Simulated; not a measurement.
# Se8PbMo6, r2SCAN: a self-consistent calculation at fixed positions

Program: an electronic-structure code (development build), plane waves with its own PAW datasets. The cell is a known structure type with other elements put in, then strained and with its atoms displaced. It was generated, and needn't be a real material.

## Input

Lengths are in Å, energies in eV and positions fractional. Keys for the starting density, mixing and convergence are left out.

```yaml
crystal:
  lattice:
    - [4.903276, 2.802619, 3.983033]
    - [-4.889972, 2.806764, 3.964105]
    - [0.010242, -5.557917, 3.937732]
  atoms:
    - { symbol: Se, position: [0.261615, 0.275474, 0.223518] }
    - { symbol: Se, position: [0.729509, 0.778517, 0.757859] }
    - { symbol: Se, position: [0.39876, 0.079412, 0.746178] }
    - { symbol: Se, position: [0.767101, 0.36585, 0.122471] }
    - { symbol: Se, position: [0.094556, 0.777655, 0.391088] }
    - { symbol: Se, position: [0.605505, 0.870553, 0.295328] }
    - { symbol: Se, position: [0.275834, 0.603624, 0.85927] }
    - { symbol: Se, position: [0.862779, 0.251455, 0.626024] }
    - { symbol: Pb, position: [0.992212, 0.997171, 0.021571] }
    - { symbol: Mo, position: [0.202985, 0.438937, 0.583516] }
    - { symbol: Mo, position: [0.543241, 0.239097, 0.375795] }
    - { symbol: Mo, position: [0.405862, 0.545038, 0.232498] }
    - { symbol: Mo, position: [0.744205, 0.653051, 0.456952] }
    - { symbol: Mo, position: [0.421983, 0.756446, 0.590767] }
    - { symbol: Mo, position: [0.57134, 0.420545, 0.804788] }
kpoints:
  mp_grid: { grid: [3, 3, 3], shift: [0.0, 0.5, 0.5] }
magnetization:
  spin_polarized: false
scf:
  occupations: { method: fermi_dirac }
  lower_state_search: "off"
hamiltonian:
  pseudopotentials: { kind: paw }
  xc: r2scan
basis:
  ecutwfc: 500
```

## Result

- Free energy: -85551.7486 eV per cell, -5703.4499 eV per atom (its zero depends on the PAW datasets)
- Energy extrapolated to zero smearing: -85551.6226 eV per cell
- Valence electrons: 226
- k-points at the start of the run: 14
- Spin: not polarised

Electrons near each atom are the smooth valence density's integral over a sphere (radii in Å: Se 1.40, Pb 1.40, Mo 1.40). The spheres may overlap, only waves up to 11 Å⁻¹ are summed, and the values aren't ionic charges.

| Atom | Electrons |
|---|---|
| Se 1 | 15.87 |
| Se 2 | 15.47 |
| Se 3 | 15.11 |
| Se 4 | 15.16 |
| Se 5 | 15.11 |
| Se 6 | 15.74 |
| Se 7 | 15.66 |
| Se 8 | 15.04 |
| Pb 9 | 11.81 |
| Mo 10 | 12.75 |
| Mo 11 | 12.89 |
| Mo 12 | 13.10 |
| Mo 13 | 13.30 |
| Mo 14 | 13.21 |
| Mo 15 | 12.63 |

Long-wave Fourier components of the smooth valence density, as the integral over the cell of the density times exp(-iG·r), in electrons:

| h k l | d, Å | Re | Im |
|---|---|---|---|
| 1 0 0 | 6.911 | -34.3 | 0.34 |
| 0 1 0 | 6.892 | -23.5 | 4.55 |
| 0 0 1 | 6.811 | -27.3 | 1.73 |
| 1 -1 0 | 4.897 | 11.2 | 11.0 |
| 1 1 0 | 4.864 | 8.31 | 7.31 |
| 1 0 1 | 4.859 | 6.55 | -4.37 |
| 0 1 -1 | 4.847 | 8.87 | -15.1 |
| 1 0 -1 | 4.843 | 7.78 | 1.09 |
| 0 1 1 | 4.843 | -5.28 | -14.7 |
| 1 -1 1 | 3.982 | 3.72 | -13.4 |
| 1 -1 -1 | 3.970 | 20.6 | 6.52 |
| 1 1 1 | 3.962 | 29.9 | -0.51 |
| 1 1 -1 | 3.955 | 11.3 | -0.54 |
| 2 0 0 | 3.455 | -23.3 | 4.97 |

This state isn't known to be the ground state.
